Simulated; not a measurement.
# Fe4Na4O8, r2SCAN: a self-consistent calculation at fixed positions

Program: an electronic-structure code (development build), plane waves with its own PAW datasets. The cell matches entry 1009034 of the Crystallography Open Database, at 1.047 times its volume per atom.

## Input

Lengths are in Å, energies in eV and positions fractional. Keys for the starting density, mixing and convergence are left out.

```yaml
crystal:
  lattice:
    - [5.7596686, 0.0, 0.0]
    - [0.0, 7.24629675, 0.0]
    - [0.0, 0.0, 5.46010897]
  atoms:
    - { symbol: Fe, position: [0.075, 0.128, 0.0] }
    - { symbol: Fe, position: [0.925, 0.872, 0.5] }
    - { symbol: Fe, position: [0.425, 0.628, 0.5] }
    - { symbol: Fe, position: [0.575, 0.372, 0.0] }
    - { symbol: Na, position: [0.4, 0.135, 0.5] }
    - { symbol: Na, position: [0.6, 0.865, 0.0] }
    - { symbol: Na, position: [0.1, 0.635, 0.0] }
    - { symbol: Na, position: [0.9, 0.365, 0.5] }
    - { symbol: O, position: [0.05, 0.1, 0.33] }
    - { symbol: O, position: [0.95, 0.9, 0.83] }
    - { symbol: O, position: [0.45, 0.6, 0.83] }
    - { symbol: O, position: [0.55, 0.4, 0.33] }
    - { symbol: O, position: [0.38, 0.125, 0.9] }
    - { symbol: O, position: [0.62, 0.875, 0.4] }
    - { symbol: O, position: [0.12, 0.625, 0.4] }
    - { symbol: O, position: [0.88, 0.375, 0.9] }
kpoints:
  mp_grid: { grid: [3, 3, 4], shift: [0.5, 0.0, 0.0] }
magnetization:
  spin_polarized: false
scf:
  occupations: { method: fermi_dirac, width: 0.1468 }
  lower_state_search: "off"
hamiltonian:
  pseudopotentials: { kind: paw }
  xc: r2scan
basis:
  ecutwfc: 500
```

## Result

- Free energy: -28441.8314 eV per cell, -1777.6145 eV per atom (its zero depends on the PAW datasets)
- Energy extrapolated to zero smearing: -28441.3429 eV per cell
- Valence electrons: 148
- k-points at the start of the run: 12
- Spin: not polarised

Electrons near each atom are the smooth valence density's integral over a sphere (radii in Å: Fe 1.40, Na 1.40, O 0.95). The spheres may overlap, only waves up to 11 Å⁻¹ are summed, and the values aren't ionic charges.

| Atom | Electrons |
|---|---|
| Fe 1 | 16.05 |
| Fe 2 | 16.05 |
| Fe 3 | 16.05 |
| Fe 4 | 16.05 |
| Na 5 | 8.49 |
| Na 6 | 8.49 |
| Na 7 | 8.49 |
| Na 8 | 8.49 |
| O 9 | 5.65 |
| O 10 | 5.65 |
| O 11 | 5.65 |
| O 12 | 5.65 |
| O 13 | 5.61 |
| O 14 | 5.61 |
| O 15 | 5.61 |
| O 16 | 5.61 |

Long-wave Fourier components of the smooth valence density, as its integral over the cell times exp(-iG·r), in electrons:

| h k l | d, Å | Re | Im |
|---|---|---|---|
| 1 1 0 | 4.509 | 22.2 | 0.00 |
| 1 -1 0 | 4.509 | 22.2 | 0.00 |
| 0 1 1 | 4.361 | -2.19 | -21.6 |
| 0 1 -1 | 4.361 | 2.19 | -21.6 |
| 0 2 0 | 3.623 | 0.87 | 0.00 |
| 1 1 1 | 3.477 | 1.24 | -9.65 |
| 1 1 -1 | 3.477 | -1.24 | -9.65 |
| 1 -1 1 | 3.477 | 1.24 | -9.65 |
| 1 -1 -1 | 3.477 | -1.24 | -9.65 |
| 1 2 0 | 3.067 | -54.5 | 0.00 |
| 1 -2 0 | 3.067 | 54.5 | 0.00 |
| 2 0 0 | 2.880 | 49.4 | 0.00 |
| 0 0 2 | 2.730 | 64.6 | 30.5 |
| 2 1 0 | 2.676 | -0.34 | 0.00 |

This state isn't known to be the ground state.
